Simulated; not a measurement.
# C4N3H9, a composed functional: a self-consistent calculation at fixed positions

Program: an electronic-structure code (development build), plane waves with its own PAW datasets. The system is an isolated atom, molecule or cluster in a periodic box.

## Input

Lengths are in Å, energies in eV and positions fractional. Keys for the starting density, mixing and convergence are left out.

```yaml
crystal:
  lattice:
    - [10.999123, 0.0, 0.0]
    - [0.0, 15.369187, 0.0]
    - [0.0, 0.0, 11.587775]
  atoms:
    - { symbol: C, position: [0.527399812, 0.48878717, 0.534520204] }
    - { symbol: "N", position: [0.459952869, 0.404879203, 0.519647796] }
    - { symbol: C, position: [0.436312355, 0.393576718, 0.408801733] }
    - { symbol: C, position: [0.5482331, 0.334593664, 0.556887021] }
    - { symbol: C, position: [0.474929351, 0.556981392, 0.58199027] }
    - { symbol: "N", position: [0.541971164, 0.635480277, 0.602466836] }
    - { symbol: "N", position: [0.581275049, 0.672695996, 0.514008574] }
    - { symbol: H, position: [0.619932764, 0.496254337, 0.511702311] }
    - { symbol: H, position: [0.390097853, 0.34123497, 0.38926412] }
    - { symbol: H, position: [0.373491536, 0.448917655, 0.380245912] }
    - { symbol: H, position: [0.512966681, 0.40359429, 0.354518372] }
    - { symbol: H, position: [0.57970816, 0.335861437, 0.645481628] }
    - { symbol: H, position: [0.510212192, 0.267293197, 0.539525363] }
    - { symbol: H, position: [0.622663726, 0.341567708, 0.506079787] }
    - { symbol: H, position: [0.384227449, 0.554371897, 0.615170183] }
    - { symbol: H, position: [0.626508464, 0.732706803, 0.523918402] }
kpoints:
  mp_grid: { grid: [1, 1, 1], shift: [0.0, 0.0, 0.0] }
magnetization:
  spin_polarized: false
scf:
  occupations: { method: gaussian, width: 0.0672 }
  lower_state_search: "off"
hamiltonian:
  pseudopotentials: { kind: paw }
  xc: { exchange: r2scan, correlation: pbe }
basis:
  ecutwfc: 500
```

## Result

- Free energy: -2303.0930 eV per cell, -143.9433 eV per atom (its zero depends on the PAW datasets)
- Energy extrapolated to zero smearing: -2303.0930 eV per cell
- Valence electrons: 40
- k-points at the start of the run: 1
- Spin: not polarised

Electrons near each atom are the smooth valence density's integral over a sphere (radii in Å: C 1.06, N 1.02, H 0.66). The spheres may overlap, only waves up to 11 Å⁻¹ are summed, and the values aren't ionic charges.

| Atom | Electrons |
|---|---|
| C 1 | 4.71 |
| N 2 | 5.63 |
| C 3 | 5.17 |
| C 4 | 4.69 |
| C 5 | 4.81 |
| N 6 | 5.53 |
| N 7 | 5.46 |
| H 8 | 0.92 |
| H 9 | 1.05 |
| H 10 | 0.84 |
| H 11 | 0.94 |
| H 12 | 0.89 |
| H 13 | 0.84 |
| H 14 | 1.00 |
| H 15 | 0.89 |
| H 16 | 0.91 |

Long-wave Fourier components of the smooth valence density, as its integral over the cell times exp(-iG·r), in electrons:

| h k l | d, Å | Re | Im |
|---|---|---|---|
| 0 1 0 | 15.369 | -27.7 | -2.43 |
| 0 0 1 | 11.588 | -34.6 | 5.78 |
| 1 0 0 | 10.999 | -35.4 | 2.73 |
| 0 1 1 | 9.253 | 20.4 | -1.74 |
| 0 1 -1 | 9.253 | 27.4 | 5.72 |
| 1 1 0 | 8.944 | 21.2 | 2.05 |
| 1 -1 0 | 8.944 | 28.2 | -2.55 |
| 1 0 1 | 7.978 | 28.0 | -8.33 |
| 1 0 -1 | 7.978 | 33.4 | 2.64 |
| 0 2 0 | 7.685 | 3.66 | 4.09 |
| 1 1 1 | 7.080 | -13.6 | 3.01 |
| 1 1 -1 | 7.080 | -22.8 | -5.87 |
| 1 -1 1 | 7.080 | -25.9 | 5.22 |
| 1 -1 -1 | 7.080 | -23.0 | -0.25 |

This state isn't known to be the ground state.
